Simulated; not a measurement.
# Nb2P4, r2SCAN: a self-consistent calculation at fixed positions

Program: an electronic-structure code (development build), plane waves with its own PAW datasets. The cell is a known structure type with other elements put in, then strained and with its atoms displaced. It was generated, and needn't be a real material.

## Input

Lengths are in Å, energies in eV and positions fractional. Keys for the starting density, mixing and convergence are left out.

```yaml
crystal:
  lattice:
    - [0.001624, 3.272824, 0.011734]
    - [4.58451, -1.634172, -0.013462]
    - [-0.823271, 1.612531, -6.554309]
  atoms:
    - { symbol: Nb, position: [0.136407, 0.13407, 0.808651] }
    - { symbol: Nb, position: [0.825441, 0.892625, 0.187781] }
    - { symbol: P, position: [0.362276, 0.704178, 0.879354] }
    - { symbol: P, position: [0.598864, 0.266591, 0.109118] }
    - { symbol: P, position: [0.856947, 0.255129, 0.532407] }
    - { symbol: P, position: [0.139381, 0.735222, 0.463209] }
kpoints:
  mp_grid: { grid: [6, 4, 3], shift: [0.5, 0.0, 0.0] }
magnetization:
  spin_polarized: false
scf:
  occupations: { method: fermi_dirac }
  lower_state_search: "off"
hamiltonian:
  pseudopotentials: { kind: paw }
  xc: r2scan
basis:
  ecutwfc: 500
```

## Result

- Free energy: -12167.7659 eV per cell, -2027.9610 eV per atom (its zero depends on the PAW datasets)
- Energy extrapolated to zero smearing: -12167.7567 eV per cell
- Valence electrons: 46
- k-points at the start of the run: 36
- Spin: not polarised

Electrons near each atom are the smooth valence density's integral over a sphere (radii in Å: Nb 1.40, P 1.39). The spheres may overlap, only waves up to 11 Å⁻¹ are summed, and the values aren't ionic charges.

| Atom | Electrons |
|---|---|
| Nb 1 | 11.52 |
| Nb 2 | 11.54 |
| P 3 | 4.67 |
| P 4 | 4.85 |
| P 5 | 4.66 |
| P 6 | 4.57 |

Long-wave Fourier components of the smooth valence density, as its integral over the cell times exp(-iG·r), in electrons:

| h k l | d, Å | Re | Im |
|---|---|---|---|
| 0 0 1 | 6.561 | 6.45 | 0.20 |
| 0 1 0 | 4.551 | 12.2 | -1.30 |
| 0 1 -1 | 3.975 | -4.47 | 0.76 |
| 0 1 1 | 3.541 | 12.0 | -1.47 |
| 0 0 2 | 3.281 | -6.46 | -0.12 |
| 1 0 0 | 3.031 | 7.19 | 0.64 |
| 1 -1 1 | 3.022 | 6.38 | 1.42 |
| 1 -1 0 | 2.975 | 8.19 | 2.66 |
| 1 0 1 | 2.967 | 9.95 | 1.61 |
| 0 1 -2 | 2.832 | -8.37 | 1.40 |
| 1 0 -1 | 2.578 | -9.67 | -0.89 |
| 1 -1 2 | 2.561 | -9.28 | -1.61 |
| 0 1 2 | 2.518 | -3.76 | -0.40 |
| 1 -1 -1 | 2.478 | 3.78 | 0.24 |

This state isn't known to be the ground state.
